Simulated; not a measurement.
# VB2Li, r2SCAN: a self-consistent calculation at fixed positions

Program: an electronic-structure code (development build), plane waves with its own PAW datasets. The cell is a known structure type with other elements put in, at an estimated volume. It was generated, and needn't be a real material.

## Input

Lengths are in Å, energies in eV and positions fractional. Keys for the starting density, mixing and convergence are left out.

```yaml
crystal:
  lattice:
    - [2.80774045, 0.0, 0.0]
    - [-1.40387023, 2.43158091, 0.0]
    - [-1.40387023, 0.81052731, 4.87316681]
  atoms:
    - { symbol: V, position: [0.5, 0.5, 0.5] }
    - { symbol: B, position: [0.2418, 0.7582, 0.7254] }
    - { symbol: B, position: [0.7582, 0.2418, 0.2746] }
    - { symbol: Li, position: [0.0, 0.0, 0.0] }
kpoints:
  mp_grid: { grid: [7, 7, 4], shift: [0.5, 0.5, 0.5] }
magnetization:
  spin_polarized: false
scf:
  occupations: { method: fermi_dirac }
  lower_state_search: "off"
hamiltonian:
  pseudopotentials: { kind: paw }
  xc: r2scan
basis:
  ecutwfc: 500
```

## Result

- Free energy: -3432.0291 eV per cell, -858.0073 eV per atom (its zero depends on the PAW datasets)
- Energy extrapolated to zero smearing: -3432.0096 eV per cell
- Valence electrons: 22
- k-points at the start of the run: 56
- Spin: not polarised

Electrons near each atom are the smooth valence density's integral over a sphere (radii in Å: V 1.40, B 1.15, Li 1.40). The spheres may overlap, only waves up to 11 Å⁻¹ are summed, and the values aren't ionic charges.

| Atom | Electrons |
|---|---|
| V 1 | 13.80 |
| B 2 | 3.13 |
| B 3 | 3.13 |
| Li 4 | 3.88 |

Long-wave Fourier components of the smooth valence density, as its integral over the cell times exp(-iG·r), in electrons:

| h k l | d, Å | Re | Im |
|---|---|---|---|
| 0 0 1 | 4.873 | -9.10 | 0.00 |
| 0 0 2 | 2.437 | 6.92 | 0.00 |
| 0 1 0 | 2.399 | -5.17 | 0.00 |
| 1 -1 -1 | 2.399 | -5.18 | 0.00 |
| 1 0 0 | 2.399 | -5.17 | 0.00 |
| 0 1 1 | 2.307 | 6.78 | 0.00 |
| 1 -1 0 | 2.307 | 6.78 | 0.00 |
| 1 0 -1 | 2.307 | 6.78 | 0.00 |
| 0 1 -1 | 2.025 | 8.22 | 0.00 |
| 1 0 1 | 2.025 | 8.22 | 0.00 |
| 1 -1 -2 | 2.025 | 8.22 | 0.00 |
| 0 1 2 | 1.870 | -3.42 | 0.00 |
| 1 -1 1 | 1.870 | -3.42 | 0.00 |
| 1 0 -2 | 1.870 | -3.42 | 0.00 |

This state isn't known to be the ground state.
